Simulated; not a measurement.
# Se4Sn2Tl2, r2SCAN: a self-consistent calculation at fixed positions

Program: an electronic-structure code (development build), plane waves with its own PAW datasets. The cell is a known structure type with other elements put in, then strained and with its atoms displaced. It was generated, and needn't be a real material.

## Input

Lengths are in Å, energies in eV and positions fractional. Keys for the starting density, mixing and convergence are left out.

```yaml
crystal:
  lattice:
    - [-4.275462, 4.158934, 3.462402]
    - [4.19433, -4.223608, 3.443066]
    - [4.036672, 3.984818, -3.538389]
  atoms:
    - { symbol: Se, position: [0.709439, 0.226732, 0.843856] }
    - { symbol: Se, position: [0.182769, 0.342981, 0.475242] }
    - { symbol: Se, position: [0.311459, 0.824564, 0.162057] }
    - { symbol: Se, position: [0.730781, 0.63689, 0.497273] }
    - { symbol: Sn, position: [0.241313, 0.266269, 0.011675] }
    - { symbol: Sn, position: [0.745931, 0.745006, 0.994205] }
    - { symbol: Tl, position: [0.770268, 0.240064, 0.513664] }
    - { symbol: Tl, position: [0.2771, 0.762187, 0.507232] }
kpoints:
  mp_grid: { grid: [4, 4, 3], shift: [0.0, 0.5, 0.5] }
magnetization:
  spin_polarized: false
scf:
  occupations: { method: fermi_dirac }
  lower_state_search: "off"
hamiltonian:
  pseudopotentials: { kind: paw }
  xc: r2scan
basis:
  ecutwfc: 500
```

## Result

- Free energy: -56906.3731 eV per cell, -7113.2966 eV per atom (its zero depends on the PAW datasets)
- Energy extrapolated to zero smearing: -56906.3150 eV per cell
- Valence electrons: 118
- k-points at the start of the run: 24
- Spin: not polarised

Electrons near each atom are the smooth valence density's integral over a sphere (radii in Å: Se 1.40, Sn 1.40, Tl 1.40). The spheres may overlap, only waves up to 11 Å⁻¹ are summed, and the values aren't ionic charges.

| Atom | Electrons |
|---|---|
| Se 1 | 15.10 |
| Se 2 | 14.98 |
| Se 3 | 15.03 |
| Se 4 | 14.86 |
| Sn 5 | 11.90 |
| Sn 6 | 11.89 |
| Tl 7 | 11.44 |
| Tl 8 | 11.41 |

Long-wave Fourier components of the smooth valence density, as its integral over the cell times exp(-iG·r), in electrons:

| h k l | d, Å | Re | Im |
|---|---|---|---|
| 1 -1 0 | 5.958 | -6.85 | 6.15 |
| 0 0 1 | 5.618 | -10.8 | -1.77 |
| 1 0 -1 | 5.350 | 17.7 | -1.28 |
| 0 1 -1 | 5.315 | -1.42 | 1.98 |
| 0 1 0 | 5.224 | -8.51 | -2.31 |
| 1 0 0 | 5.212 | -4.81 | 1.78 |
| 1 -1 -1 | 4.109 | 4.61 | -3.35 |
| 1 -1 1 | 4.066 | 8.04 | -8.25 |
| 1 1 -1 | 3.451 | 7.67 | 1.32 |
| 2 -1 -1 | 3.318 | -28.1 | -7.30 |
| 1 -2 1 | 3.293 | 37.4 | 8.25 |
| 1 -2 0 | 3.282 | -33.4 | -5.06 |
| 2 -1 0 | 3.273 | 25.4 | 9.24 |
| 1 0 -2 | 3.220 | 24.2 | -0.43 |

This state isn't known to be the ground state.
